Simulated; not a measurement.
# F6PtRb2, r2SCAN: a self-consistent calculation at fixed positions

Program: an electronic-structure code (development build), plane waves with its own PAW datasets. The cell is a known structure type with other elements put in, at an estimated volume. It was generated, and needn't be a real material.

## Input

Lengths are in Å, energies in eV and positions fractional. Keys for the starting density, mixing and convergence are left out.

```yaml
crystal:
  lattice:
    - [5.981817, 0.0, 0.0]
    - [-2.990909, 5.180409, 0.0]
    - [0.0, 0.0, 4.818686]
  atoms:
    - { symbol: F, position: [0.15, 0.85, 0.25] }
    - { symbol: F, position: [0.15, 0.3, 0.25] }
    - { symbol: F, position: [0.7, 0.85, 0.25] }
    - { symbol: F, position: [0.85, 0.15, 0.75] }
    - { symbol: F, position: [0.3, 0.15, 0.75] }
    - { symbol: F, position: [0.85, 0.7, 0.75] }
    - { symbol: Pt, position: [0.0, 0.0, 0.0] }
    - { symbol: Rb, position: [0.3333, 0.6667, 0.74] }
    - { symbol: Rb, position: [0.6667, 0.3333, 0.26] }
kpoints:
  mp_grid: { grid: [4, 4, 4], shift: [0.0, 0.0, 0.5] }
magnetization:
  spin_polarized: false
scf:
  occupations: { method: fermi_dirac }
  lower_state_search: "off"
hamiltonian:
  pseudopotentials: { kind: paw }
  xc: r2scan
basis:
  ecutwfc: 500
```

## Result

- Free energy: -23955.1231 eV per cell, -2661.6803 eV per atom (its zero depends on the PAW datasets)
- Energy extrapolated to zero smearing: -23955.1231 eV per cell
- Valence electrons: 78
- k-points at the start of the run: 20
- Spin: not polarised

Electrons near each atom are the smooth valence density's integral over a sphere (radii in Å: F 0.96, Pt 1.40, Rb 1.40). The spheres may overlap, only waves up to 11 Å⁻¹ are summed, and the values aren't ionic charges.

| Atom | Electrons |
|---|---|
| F 1 | 6.72 |
| F 2 | 6.72 |
| F 3 | 6.72 |
| F 4 | 6.72 |
| F 5 | 6.72 |
| F 6 | 6.72 |
| Pt 7 | 17.41 |
| Rb 8 | 7.45 |
| Rb 9 | 7.45 |

Long-wave Fourier components of the smooth valence density, as its integral over the cell times exp(-iG·r), in electrons:

| h k l | d, Å | Re | Im |
|---|---|---|---|
| 0 1 0 | 5.180 | 19.3 | 0.00 |
| 1 0 0 | 5.180 | 19.3 | 0.00 |
| 1 -1 0 | 5.180 | 19.3 | 0.00 |
| 0 0 1 | 4.819 | 13.4 | 0.00 |
| 1 0 1 | 3.528 | 13.0 | 0.00 |
| 1 0 -1 | 3.528 | 11.5 | 0.00 |
| 0 1 1 | 3.528 | 11.5 | 0.00 |
| 0 1 -1 | 3.528 | 13.0 | 0.00 |
| 1 -1 1 | 3.528 | 11.5 | 0.00 |
| 1 -1 -1 | 3.528 | 13.0 | 0.00 |
| 1 1 0 | 2.991 | 8.92 | 0.00 |
| 1 -2 0 | 2.991 | 8.92 | 0.00 |
| 2 -1 0 | 2.991 | 8.92 | 0.00 |
| 0 2 0 | 2.590 | -8.55 | 0.00 |

This state isn't known to be the ground state.
